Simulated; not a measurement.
# Se4Cl4Nb2, a composed functional: a self-consistent calculation at fixed positions

Program: an electronic-structure code (development build), plane waves with its own PAW datasets. The cell is a known structure type with other elements put in, at an estimated volume. It was generated, and needn't be a real material.

## Input

Lengths are in Å, energies in eV and positions fractional. Keys for the starting density, mixing and convergence are left out.

```yaml
crystal:
  lattice:
    - [-0.76892803, 0.0, 6.35408959]
    - [-0.38446401, -5.64419933, 3.17704529]
    - [6.01649471, 0.0, 3.17704529]
  atoms:
    - { symbol: Se, position: [0.856, 0.0, 0.326] }
    - { symbol: Se, position: [0.144, 0.0, 0.674] }
    - { symbol: Cl, position: [0.431, 0.584, 0.234] }
    - { symbol: Cl, position: [0.985, 0.584, 0.766] }
    - { symbol: Cl, position: [0.569, 0.416, 0.766] }
    - { symbol: Cl, position: [0.015, 0.416, 0.234] }
    - { symbol: Nb, position: [0.13, 0.74, 0.0] }
    - { symbol: Nb, position: [0.87, 0.26, 0.0] }
    - { symbol: Se, position: [0.657, 0.0, 0.146] }
    - { symbol: Se, position: [0.343, 0.0, 0.854] }
kpoints:
  mp_grid: { grid: [4, 3, 3], shift: [0.5, 0.0, 0.5] }
magnetization:
  spin_polarized: false
scf:
  occupations: { method: fermi_dirac }
  lower_state_search: "off"
hamiltonian:
  pseudopotentials: { kind: paw }
  xc:
    exchange: { pbe: { weight: 1.0, kappa: 0.466, mu: 0.1517 } }
    correlation: pbesol
basis:
  ecutwfc: 420
```

## Result

- Free energy: -35031.0655 eV per cell, -3503.1066 eV per atom (its zero depends on the PAW datasets)
- Energy extrapolated to zero smearing: -35031.0653 eV per cell
- Valence electrons: 118
- k-points at the start of the run: 18
- Spin: not polarised

Electrons near each atom are the smooth valence density's integral over a sphere (radii in Å: Se 1.40, Cl 1.28, Nb 1.40). The spheres may overlap, only waves up to 11 Å⁻¹ are summed, and the values aren't ionic charges.

| Atom | Electrons |
|---|---|
| Se 1 | 15.47 |
| Se 2 | 15.47 |
| Cl 3 | 6.19 |
| Cl 4 | 6.19 |
| Cl 5 | 6.19 |
| Cl 6 | 6.19 |
| Nb 7 | 11.48 |
| Nb 8 | 11.48 |
| Se 9 | 15.49 |
| Se 10 | 15.49 |

Long-wave Fourier components of the smooth valence density, as the integral over the cell of the density times exp(-iG·r), in electrons:

| h k l | d, Å | Re | Im |
|---|---|---|---|
| 0 0 1 | 6.355 | 28.6 | 0.00 |
| 0 1 0 | 5.644 | 35.0 | 0.00 |
| 1 0 0 | 5.283 | 16.8 | 0.00 |
| 1 1 0 | 5.283 | 16.8 | 0.00 |
| 1 0 1 | 4.892 | 28.2 | 0.00 |
| 1 1 1 | 4.892 | 28.2 | 0.00 |
| 0 1 -1 | 4.220 | 1.27 | 0.00 |
| 0 1 1 | 4.220 | 1.27 | 0.00 |
| 1 1 -1 | 3.549 | -31.8 | 0.00 |
| 1 0 -1 | 3.549 | -31.8 | 0.00 |
| 1 0 2 | 3.207 | 7.55 | 0.00 |
| 1 1 2 | 3.207 | 7.55 | 0.00 |
| 1 2 0 | 3.184 | -11.0 | 0.00 |
| 1 -1 0 | 3.184 | -11.0 | 0.00 |

This state isn't known to be the ground state.
